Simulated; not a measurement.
# RuZr, r2SCANh: a self-consistent calculation at fixed positions

Program: an electronic-structure code (development build), plane waves with its own PAW datasets. The cell is a known structure type with other elements put in, at an estimated volume. It was generated, and needn't be a real material.

## Input

Lengths are in Å, energies in eV and positions fractional. Keys for the starting density, mixing and convergence are left out.

```yaml
crystal:
  lattice:
    - [3.095432, 0.0, 0.0]
    - [0.0, 3.095432, 0.0]
    - [0.0, 0.0, 3.095432]
  atoms:
    - { symbol: Ru, position: [0.5, 0.5, 0.5] }
    - { symbol: Zr, position: [0.0, 0.0, 0.0] }
kpoints:
  mp_grid: { grid: [4, 4, 4], shift: [0, 0, 0] }
magnetization:
  spin_polarized: false
scf:
  occupations: { method: fermi_dirac }
hamiltonian:
  pseudopotentials: { kind: paw }
  xc: r2scanh
basis:
  ecutwfc: 500
```

## Result

The hybrid ran on the mesh above. Its free energy and density were then corrected to a 6×6×6 mesh, by adding the change that an r2SCAN run showed between the two meshes.

- Free energy: -10085.9121 eV per cell, -5042.9560 eV per atom (its zero depends on the PAW datasets)
- Valence electrons: 28
- k-points at the start of the run: 10
- Spin: not polarised

Electrons near each atom are the smooth valence density's integral over a sphere (radii in Å: Ru 1.40, Zr 1.40). The spheres may overlap, only waves up to 11 Å⁻¹ are summed, and the values aren't ionic charges.

| Atom | Electrons |
|---|---|
| Ru 1 | 15.65 |
| Zr 2 | 10.55 |

Long-wave Fourier components of the smooth valence density, as its integral over the cell times exp(-iG·r), in electrons:

| h k l | d, Å | Re | Im |
|---|---|---|---|
| 0 0 1 | 3.095 | -3.83 | 0.00 |
| 0 1 0 | 3.095 | -3.83 | 0.00 |
| 1 0 0 | 3.095 | -3.83 | 0.00 |
| 0 1 1 | 2.189 | 10.4 | 0.00 |
| 0 1 -1 | 2.189 | 10.4 | 0.00 |
| 1 0 1 | 2.189 | 10.4 | 0.00 |
| 1 0 -1 | 2.189 | 10.4 | 0.00 |
| 1 1 0 | 2.189 | 10.4 | 0.00 |
| 1 -1 0 | 2.189 | 10.4 | 0.00 |
| 1 1 1 | 1.787 | -2.17 | 0.00 |
| 1 1 -1 | 1.787 | -2.17 | 0.00 |
| 1 -1 1 | 1.787 | -2.17 | 0.00 |
| 1 -1 -1 | 1.787 | -2.17 | 0.00 |
| 0 0 2 | 1.548 | 4.87 | 0.00 |

This state isn't known to be the ground state.
